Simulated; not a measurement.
# Na4Te2C4, PBE: a self-consistent calculation at fixed positions

Program: an electronic-structure code (development build), plane waves with its own PAW datasets. The cell is strained, with displaced atoms. It was generated, and needn't be a real material.

## Input

Lengths are in Å, energies in eV and positions fractional. Keys for the starting density, mixing and convergence are left out.

```yaml
crystal:
  lattice:
    - [-5.706861, -0.017964, 5.896025]
    - [2.912214, -2.931841, 3.015763]
    - [2.958169, 3.005787, 3.043748]
  atoms:
    - { symbol: Na, position: [0.124825, 0.630712, 0.620919] }
    - { symbol: Na, position: [0.621199, 0.138599, 0.121529] }
    - { symbol: Na, position: [0.380726, 0.87048, 0.883518] }
    - { symbol: Na, position: [0.871391, 0.369626, 0.3715] }
    - { symbol: Te, position: [0.247998, 0.250496, 0.251482] }
    - { symbol: Te, position: [0.742453, 0.749498, 0.734896] }
    - { symbol: C, position: [0.436723, 0.442848, 0.452371] }
    - { symbol: C, position: [0.945859, 0.931525, 0.945435] }
    - { symbol: C, position: [0.053525, 0.047626, 0.050006] }
    - { symbol: C, position: [0.5412, 0.545301, 0.546422] }
kpoints:
  mp_grid: { grid: [3, 4, 4], shift: [0.0, 0.5, 0.5] }
magnetization:
  spin_polarized: false
scf:
  occupations: { method: fermi_dirac }
  lower_state_search: "off"
hamiltonian:
  pseudopotentials: { kind: paw }
  xc: pbe
basis:
  ecutwfc: 420
```

## Result

- Free energy: -20906.2312 eV per cell, -2090.6231 eV per atom (its zero depends on the PAW datasets)
- Energy extrapolated to zero smearing: -20906.2311 eV per cell
- Valence electrons: 84
- k-points at the start of the run: 24
- Spin: not polarised

Electrons near each atom are the smooth valence density's integral over a sphere (radii in Å: Na 1.40, Te 1.40, C 1.06). The spheres may overlap, only waves up to 11 Å⁻¹ are summed, and the values aren't ionic charges.

| Atom | Electrons |
|---|---|
| Na 1 | 8.19 |
| Na 2 | 8.19 |
| Na 3 | 8.20 |
| Na 4 | 8.19 |
| Te 5 | 14.15 |
| Te 6 | 14.11 |
| C 7 | 4.32 |
| C 8 | 4.06 |
| C 9 | 4.06 |
| C 10 | 4.29 |

Long-wave Fourier components of the smooth valence density, as its integral over the cell times exp(-iG·r), in electrons:

| h k l | d, Å | Re | Im |
|---|---|---|---|
| 1 0 0 | 8.201 | -0.99 | -0.30 |
| 0 0 1 | 4.895 | -1.02 | -0.43 |
| 0 1 0 | 4.814 | -0.45 | -0.11 |
| 1 0 1 | 4.231 | -14.8 | -1.26 |
| 0 1 1 | 4.216 | -14.8 | -0.44 |
| 1 1 0 | 4.193 | -13.1 | 0.11 |
| 1 0 -1 | 4.176 | 6.48 | 0.07 |
| 1 -1 0 | 4.112 | 6.32 | -0.02 |
| 2 0 0 | 4.101 | -13.3 | -0.74 |
| 1 1 1 | 3.800 | 0.67 | -0.87 |
| 1 -1 -1 | 3.701 | -0.70 | -1.03 |
| 2 0 1 | 3.167 | 2.65 | 0.52 |
| 2 1 0 | 3.157 | 1.05 | 0.34 |
| 2 0 -1 | 3.121 | 0.77 | -0.62 |

This state isn't known to be the ground state.
